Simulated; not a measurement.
# Ca2H2Br2, a composed functional: a self-consistent calculation at fixed positions

Program: an electronic-structure code (development build), plane waves with its own PAW datasets. The cell is strained, with displaced atoms. It was generated, and needn't be a real material.

## Input

Lengths are in Å, energies in eV and positions fractional. Keys for the starting density, mixing and convergence are left out.

```yaml
crystal:
  lattice:
    - [3.850794, -0.039151, 0.033699]
    - [-0.039151, 3.820645, -0.01518]
    - [0.069101, -0.031127, 7.898317]
  atoms:
    - { symbol: Ca, position: [0.977518, 0.558467, 0.153091] }
    - { symbol: Ca, position: [0.476836, 0.012507, 0.851916] }
    - { symbol: H, position: [0.014205, 0.05154, 0.000669] }
    - { symbol: H, position: [0.499128, 0.518078, 0.973935] }
    - { symbol: Br, position: [0.009642, 0.509103, 0.687718] }
    - { symbol: Br, position: [0.509223, 0.993308, 0.334736] }
kpoints:
  mp_grid: { grid: [3, 3, 2], shift: [0, 0, 0] }
magnetization:
  spin_polarized: false
scf:
  occupations: { method: fermi_dirac }
hamiltonian:
  pseudopotentials: { kind: paw }
  xc: { preset: r2scan0, exx: 0.238 }
basis:
  ecutwfc: 500
```

## Result

The hybrid ran on the mesh above. Its free energy and density were then corrected to a 5×5×3 mesh, by adding the change that an r2SCAN run showed between the two meshes.

- Free energy: -9268.6023 eV per cell, -1544.7670 eV per atom (its zero depends on the PAW datasets)
- Valence electrons: 36
- k-points at the start of the run: 10
- Spin: not polarised

Electrons near each atom are the smooth valence density's integral over a sphere (radii in Å: Ca 1.40, H 0.66, Br 1.40). The spheres may overlap, only waves up to 11 Å⁻¹ are summed, and the values aren't ionic charges.

| Atom | Electrons |
|---|---|
| Ca 1 | 8.38 |
| Ca 2 | 8.46 |
| H 3 | 0.71 |
| H 4 | 0.71 |
| Br 5 | 6.17 |
| Br 6 | 6.15 |

Long-wave Fourier components of the smooth valence density, as its integral over the cell times exp(-iG·r), in electrons:

| h k l | d, Å | Re | Im |
|---|---|---|---|
| 0 0 1 | 7.897 | 6.84 | 0.42 |
| 0 0 2 | 3.949 | -7.48 | 1.16 |
| 1 0 0 | 3.850 | -0.01 | -0.13 |
| 0 1 0 | 3.820 | 0.39 | 2.10 |
| 1 0 1 | 3.484 | 2.16 | -3.69 |
| 0 1 -1 | 3.449 | -2.25 | -2.35 |
| 1 0 -1 | 3.437 | -1.55 | 3.41 |
| 0 1 1 | 3.429 | 2.06 | 3.65 |
| 1 0 2 | 2.781 | 0.38 | -14.1 |
| 0 1 -2 | 2.756 | -1.41 | -14.0 |
| 1 -1 0 | 2.740 | -12.7 | -3.13 |
| 0 1 2 | 2.735 | 2.80 | 12.1 |
| 1 0 -2 | 2.733 | -1.96 | 13.6 |
| 1 1 0 | 2.684 | -13.0 | 0.71 |

This state isn't known to be the ground state.
